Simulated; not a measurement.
# Pa4, a composed functional: a self-consistent calculation at fixed positions

Program: an electronic-structure code (development build), plane waves with its own PAW datasets. The cell is a known structure type with other elements put in, at an estimated volume. It was generated, and needn't be a real material.

## Input

Lengths are in Å, energies in eV and positions fractional. Keys for the starting density, mixing and convergence are left out.

```yaml
crystal:
  lattice:
    - [1.670482, 2.893357, 0.0]
    - [-1.670482, 2.893357, 0.0]
    - [0.0, 0.0, 10.819181]
  atoms:
    - { symbol: Pa, position: [0.0, 0.0, 0.0] }
    - { symbol: Pa, position: [0.0, 0.0, 0.5] }
    - { symbol: Pa, position: [0.33333, 0.33334, 0.75] }
    - { symbol: Pa, position: [0.66666, 0.66667, 0.25] }
kpoints:
  mp_grid: { grid: [4, 4, 1], shift: [0, 0, 0] }
magnetization:
  spin_polarized: false
scf:
  occupations: { method: methfessel_paxton, width: 0.0162 }
hamiltonian:
  pseudopotentials: { kind: paw }
  xc: { preset: r2scan0, exx: 0.199 }
basis:
  ecutwfc: 500
```

## Result

The hybrid ran on the mesh above. Its free energy and density were then corrected to a 6×6×2 mesh, by adding the change that an r2SCAN run showed between the two meshes.

- Free energy: -54614.6559 eV per cell, -13653.6640 eV per atom (its zero depends on the PAW datasets)
- Valence electrons: 52
- k-points at the start of the run: 4
- Spin: not polarised

Electrons near each atom are the smooth valence density's integral over a sphere (radii in Å: Pa 1.40). The spheres may overlap, only waves up to 11 Å⁻¹ are summed, and the values aren't ionic charges.

| Atom | Electrons |
|---|---|
| Pa 1 | 9.83 |
| Pa 2 | 9.83 |
| Pa 3 | 9.82 |
| Pa 4 | 9.82 |

Long-wave Fourier components of the smooth valence density, as its integral over the cell times exp(-iG·r), in electrons:

| h k l | d, Å | Re | Im |
|---|---|---|---|
| 0 1 0 | 2.893 | 4.31 | 0.00 |
| 1 0 0 | 2.893 | 4.31 | 0.00 |
| 1 1 0 | 2.893 | 4.31 | 0.00 |
| 0 1 1 | 2.795 | 6.84 | 0.00 |
| 0 1 -1 | 2.795 | -6.84 | 0.00 |
| 1 0 1 | 2.795 | 6.84 | 0.00 |
| 1 0 -1 | 2.795 | -6.84 | 0.00 |
| 1 1 1 | 2.795 | -6.84 | 0.00 |
| 1 1 -1 | 2.795 | 6.84 | 0.00 |
| 0 0 4 | 2.705 | 14.5 | 0.00 |
| 0 1 2 | 2.551 | 9.52 | 0.00 |
| 0 1 -2 | 2.551 | 9.52 | 0.00 |
| 1 0 2 | 2.551 | 9.52 | 0.00 |
| 1 0 -2 | 2.551 | 9.52 | 0.00 |

This state isn't known to be the ground state.
